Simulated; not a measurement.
# Cr4Fe2O6, PBE +U: a self-consistent calculation at fixed positions

Program: an electronic-structure code (development build), plane waves with its own PAW datasets. The cell is a known structure type with other elements put in, at an estimated volume. It was generated, and needn't be a real material.

## Input

Lengths are in Å, energies in eV and positions fractional. Keys for the starting density, mixing and convergence are left out.

```yaml
crystal:
  lattice:
    - [0.0, 0.0, 6.21582842]
    - [0.0, -3.30542979, 0.0]
    - [5.40170384, 1.6527149, -1.5539566]
  atoms:
    - { symbol: Cr, position: [0.17695, 0.3539, 0.7078] }
    - { symbol: Cr, position: [0.67695, 0.3539, 0.7078] }
    - { symbol: Cr, position: [0.32305, 0.6461, 0.2922] }
    - { symbol: Cr, position: [0.82305, 0.6461, 0.2922] }
    - { symbol: Fe, position: [0.0, 0.0, 0.0] }
    - { symbol: Fe, position: [0.5, 0.0, 0.0] }
    - { symbol: O, position: [0.0, 0.5, 0.0] }
    - { symbol: O, position: [0.5, 0.5, 0.0] }
    - { symbol: O, position: [0.07595, 0.1519, 0.3038] }
    - { symbol: O, position: [0.57595, 0.1519, 0.3038] }
    - { symbol: O, position: [0.42405, 0.8481, 0.6962] }
    - { symbol: O, position: [0.92405, 0.8481, 0.6962] }
kpoints:
  mp_grid: { grid: [3, 6, 4], shift: [0.0, 0.5, 0.0] }
magnetization:
  spin_polarized: true
scf:
  occupations: { method: fermi_dirac, width: 0.0204 }
hamiltonian:
  pseudopotentials: { kind: paw }
  xc: pbe
  hubbard:
    projectors: all-electron-ortho-atomic
    sites: [{ species: Cr, l: d, u: 4.23, j: 0.74 }]
basis:
  ecutwfc: 420
```

## Result

- Free energy: -25860.9949 eV per cell, -2155.0829 eV per atom (its zero depends on the PAW datasets)
- Energy extrapolated to zero smearing: -25860.9913 eV per cell
- Valence electrons: 124
- k-points at the start of the run: 36
- Spin: collinear
- Total spin moment of the cell: about 12.0 μB

Electrons near each atom are the smooth valence density's integral over a sphere (radii in Å: Cr 1.40, Fe 1.40, O 0.95). The spheres may overlap, only waves up to 11 Å⁻¹ are summed, and the values aren't ionic charges. The spin moments are the program's own, from other spheres that don't overlap.

| Atom | Electrons | Spin moment, μB |
|---|---|---|
| Cr 1 | 13.34 | 3.41 |
| Cr 2 | 13.34 | 3.41 |
| Cr 3 | 13.34 | 3.41 |
| Cr 4 | 13.34 | 3.41 |
| Fe 5 | 19.64 | -1.58 |
| Fe 6 | 19.64 | -1.58 |
| O 7 | 6.09 | -0.11 |
| O 8 | 6.09 | -0.11 |
| O 9 | 5.87 | -0.12 |
| O 10 | 5.87 | -0.12 |
| O 11 | 5.87 | -0.12 |
| O 12 | 5.87 | -0.12 |

Long-wave Fourier components of the smooth valence density, as its integral over the cell times exp(-iG·r), in electrons:

| h k l | d, Å | Re | Im |
|---|---|---|---|
| 0 0 1 | 5.402 | 19.4 | 0.00 |
| 0 1 0 | 3.161 | 1.28 | 0.00 |
| 0 1 -1 | 3.161 | 1.28 | 0.00 |
| 2 0 0 | 2.987 | 18.8 | 0.00 |
| 2 0 -1 | 2.987 | 18.8 | 0.00 |
| 0 0 2 | 2.701 | -13.4 | 0.00 |
| 0 1 -2 | 2.435 | 27.9 | 0.00 |
| 0 1 1 | 2.435 | 27.9 | 0.00 |
| 2 0 1 | 2.353 | 41.7 | 0.00 |
| 2 0 -2 | 2.353 | 41.7 | 0.00 |
| 2 1 -1 | 2.264 | 56.3 | 0.00 |
| 2 -1 0 | 2.264 | 56.3 | 0.00 |
| 2 -1 1 | 2.088 | -0.75 | 0.00 |
| 2 1 0 | 2.088 | -0.75 | 0.00 |

This state isn't known to be the ground state.
